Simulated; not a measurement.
# Pd4As3Te4, PBE: a self-consistent calculation at fixed positions

Program: an electronic-structure code (development build), plane waves with its own PAW datasets. The cell is a crystal's, with a point defect. It was generated, and needn't be a real material.

## Input

Lengths are in Å, energies in eV and positions fractional. Keys for the starting density, mixing and convergence are left out.

```yaml
crystal:
  lattice:
    - [6.119308, 0.043267, 0.034589]
    - [0.043267, 6.447571, 0.132079]
    - [0.034589, 0.132079, 6.350912]
  atoms:
    - { symbol: Pd, position: [0.988146, 0.012309, 0.000807] }
    - { symbol: Pd, position: [0.514139, 0.986812, 0.504914] }
    - { symbol: Pd, position: [0.458486, 0.49318, 0.011702] }
    - { symbol: Pd, position: [0.028723, 0.508428, 0.502435] }
    - { symbol: As, position: [0.581523, 0.62094, 0.635459] }
    - { symbol: As, position: [0.922443, 0.36098, 0.121853] }
    - { symbol: As, position: [0.392115, 0.136633, 0.885326] }
    - { symbol: Te, position: [0.380821, 0.38732, 0.324548] }
    - { symbol: Te, position: [0.130527, 0.638638, 0.860701] }
    - { symbol: Te, position: [0.872245, 0.102276, 0.599906] }
    - { symbol: Te, position: [0.614448, 0.856468, 0.135819] }
kpoints:
  mp_grid: { grid: [3, 3, 3], shift: [0.0, 0.0, 0.5] }
magnetization:
  spin_polarized: false
scf:
  occupations: { method: fermi_dirac }
  lower_state_search: "off"
hamiltonian:
  pseudopotentials: { kind: paw }
  xc: pbe
basis:
  ecutwfc: 420
```

## Result

- Free energy: -70378.1824 eV per cell, -6398.0166 eV per atom (its zero depends on the PAW datasets)
- Energy extrapolated to zero smearing: -70378.0814 eV per cell
- Valence electrons: 181
- k-points at the start of the run: 14
- Spin: not polarised

Electrons near each atom are the smooth valence density's integral over a sphere (radii in Å: Pd 1.40, As 1.40, Te 1.40). The spheres may overlap, only waves up to 11 Å⁻¹ are summed, and the values aren't ionic charges.

| Atom | Electrons |
|---|---|
| Pd 1 | 17.38 |
| Pd 2 | 17.45 |
| Pd 3 | 18.03 |
| Pd 4 | 17.32 |
| As 5 | 13.90 |
| As 6 | 13.93 |
| As 7 | 13.91 |
| Te 8 | 14.53 |
| Te 9 | 14.27 |
| Te 10 | 14.11 |
| Te 11 | 14.14 |

Long-wave Fourier components of the smooth valence density, as its integral over the cell times exp(-iG·r), in electrons:

| h k l | d, Å | Re | Im |
|---|---|---|---|
| 0 1 0 | 6.443 | -9.41 | -6.88 |
| 0 0 1 | 6.347 | 11.3 | 5.15 |
| 1 0 0 | 6.119 | -11.3 | -0.40 |
| 0 1 1 | 4.617 | -7.14 | 6.44 |
| 1 1 0 | 4.467 | -8.28 | 10.3 |
| 0 1 -1 | 4.431 | 11.9 | -8.78 |
| 1 0 1 | 4.429 | 9.29 | -5.51 |
| 1 -1 0 | 4.407 | 2.01 | 29.1 |
| 1 0 -1 | 4.382 | 0.26 | -15.7 |
| 1 1 1 | 3.717 | 23.0 | 10.3 |
| 1 -1 -1 | 3.655 | 13.7 | -4.23 |
| 1 1 -1 | 3.592 | 26.1 | -8.57 |
| 1 -1 1 | 3.586 | 35.4 | -12.4 |
| 0 2 0 | 3.221 | 46.2 | -10.4 |

This state isn't known to be the ground state.
